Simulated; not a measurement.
# Mn2O4, r2SCAN: a self-consistent calculation at fixed positions

Program: an electronic-structure code (development build), plane waves with its own PAW datasets. The cell is a known structure type with other elements put in, at an estimated volume. It was generated, and needn't be a real material.

## Input

Lengths are in Å, energies in eV and positions fractional. Keys for the starting density, mixing and convergence are left out.

```yaml
crystal:
  lattice:
    - [4.440268, 0.0, 0.0]
    - [0.0, 4.440268, 0.0]
    - [0.0, 0.0, 3.070891]
  atoms:
    - { symbol: Mn, position: [0.0, 0.0, 0.0], spin: 4.5 }
    - { symbol: Mn, position: [0.5, 0.5, 0.5], spin: -4.5 }
    - { symbol: O, position: [0.3058, 0.3058, 0.0] }
    - { symbol: O, position: [0.1942, 0.8058, 0.5] }
    - { symbol: O, position: [0.6942, 0.6942, 0.0] }
    - { symbol: O, position: [0.8058, 0.1942, 0.5] }
kpoints:
  mp_grid: { grid: [4, 4, 6], shift: [0.5, 0.5, 0.0] }
magnetization:
  spin_polarized: true
scf:
  occupations: { method: fermi_dirac, width: 0.0799 }
hamiltonian:
  pseudopotentials: { kind: paw }
  xc: r2scan
basis:
  ecutwfc: 500
```

## Result

- Free energy: -10083.4212 eV per cell, -1680.5702 eV per atom (its zero depends on the PAW datasets)
- Energy extrapolated to zero smearing: -10083.4203 eV per cell
- Valence electrons: 54
- k-points at the start of the run: 24
- Spin: collinear
- Total spin moment of the cell: about 0.0 μB

Electrons near each atom are the smooth valence density's integral over a sphere (radii in Å: Mn 1.40, O 0.95). The spheres may overlap, only waves up to 11 Å⁻¹ are summed, and the values aren't ionic charges. The spin moments are the program's own, from other spheres that don't overlap.

| Atom | Electrons | Spin moment, μB |
|---|---|---|
| Mn 1 | 15.23 | 2.54 |
| Mn 2 | 15.23 | -2.54 |
| O 3 | 5.70 | 0.00 |
| O 4 | 5.70 | 0.00 |
| O 5 | 5.70 | 0.00 |
| O 6 | 5.70 | 0.00 |

Long-wave Fourier components of the smooth valence density, as its integral over the cell times exp(-iG·r), in electrons:

| h k l | d, Å | Re | Im |
|---|---|---|---|
| 1 1 0 | 3.140 | 22.8 | 0.00 |
| 1 -1 0 | 3.140 | 22.8 | 0.00 |
| 0 1 1 | 2.526 | 12.7 | 0.00 |
| 0 1 -1 | 2.526 | 12.7 | 0.00 |
| 1 0 1 | 2.526 | 12.7 | 0.00 |
| 1 0 -1 | 2.526 | 12.7 | 0.00 |
| 0 2 0 | 2.220 | 5.98 | 0.00 |
| 2 0 0 | 2.220 | 5.98 | 0.00 |
| 1 1 1 | 2.195 | -12.0 | 0.00 |
| 1 1 -1 | 2.195 | -12.0 | 0.00 |
| 1 -1 1 | 2.195 | 12.0 | 0.00 |
| 1 -1 -1 | 2.195 | 12.0 | 0.00 |
| 1 2 0 | 1.986 | 7.23 | 0.00 |
| 1 -2 0 | 1.986 | -7.23 | 0.00 |

This state isn't known to be the ground state.
